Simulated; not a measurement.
# S6PdTa2, PBE: a self-consistent calculation at fixed positions

Program: an electronic-structure code (development build), plane waves with its own PAW datasets. The cell matches entry 4344384 of the Crystallography Open Database, at 1.042 times its volume per atom.

## Input

Lengths are in Å, energies in eV and positions fractional. Keys for the starting density, mixing and convergence are left out.

```yaml
crystal:
  lattice:
    - [0.0, 3.317009, 0.0]
    - [5.97457, -1.658505, 0.0]
    - [-1.594253, 1.658505, -9.109762]
  atoms:
    - { symbol: S, position: [0.01129, 0.78154, 0.75896] }
    - { symbol: S, position: [0.98871, 0.21846, 0.24104] }
    - { symbol: Pd, position: [0.0, 0.0, 0.0] }
    - { symbol: S, position: [0.78096, 0.68914, 0.12722] }
    - { symbol: S, position: [0.21904, 0.31086, 0.87278] }
    - { symbol: Ta, position: [0.31514, 0.92395, 0.29367] }
    - { symbol: Ta, position: [0.68486, 0.07605, 0.70633] }
    - { symbol: S, position: [0.34127, 0.22245, 0.53991] }
    - { symbol: S, position: [0.65873, 0.77755, 0.46009] }
kpoints:
  mp_grid: { grid: [6, 3, 2], shift: [0.0, 0.5, 0.5] }
magnetization:
  spin_polarized: false
scf:
  occupations: { method: fermi_dirac }
  lower_state_search: "off"
hamiltonian:
  pseudopotentials: { kind: paw }
  xc: pbe
basis:
  ecutwfc: 420
```

## Result

- Free energy: -32257.2858 eV per cell, -3584.1429 eV per atom (its zero depends on the PAW datasets)
- Energy extrapolated to zero smearing: -32257.2566 eV per cell
- Valence electrons: 80
- k-points at the start of the run: 18
- Spin: not polarised

Electrons near each atom are the smooth valence density's integral over a sphere (radii in Å: S 1.32, Pd 1.40, Ta 1.40). The spheres may overlap, only waves up to 11 Å⁻¹ are summed, and the values aren't ionic charges.

| Atom | Electrons |
|---|---|
| S 1 | 5.37 |
| S 2 | 5.37 |
| Pd 3 | 17.43 |
| S 4 | 5.39 |
| S 5 | 5.39 |
| Ta 6 | 11.17 |
| Ta 7 | 11.17 |
| S 8 | 5.38 |
| S 9 | 5.38 |

Long-wave Fourier components of the smooth valence density, as its integral over the cell times exp(-iG·r), in electrons:

| h k l | d, Å | Re | Im |
|---|---|---|---|
| 0 0 1 | 9.110 | 8.24 | 0.00 |
| 0 1 0 | 5.885 | 34.5 | 0.00 |
| 0 1 -1 | 5.385 | -1.55 | 0.00 |
| 0 1 1 | 4.595 | 14.4 | 0.00 |
| 0 0 2 | 4.555 | -2.31 | 0.00 |
| 0 1 -2 | 3.946 | 2.27 | 0.00 |
| 0 1 2 | 3.335 | -0.13 | 0.00 |
| 1 -1 1 | 3.170 | 10.2 | 0.00 |
| 1 0 0 | 3.170 | 10.2 | 0.00 |
| 1 -1 0 | 3.120 | 11.0 | 0.00 |
| 1 0 1 | 3.120 | 11.0 | 0.00 |
| 0 0 3 | 3.037 | 12.6 | 0.00 |
| 0 2 -1 | 2.953 | 5.14 | 0.00 |
| 0 2 0 | 2.943 | 5.83 | 0.00 |

This state isn't known to be the ground state.
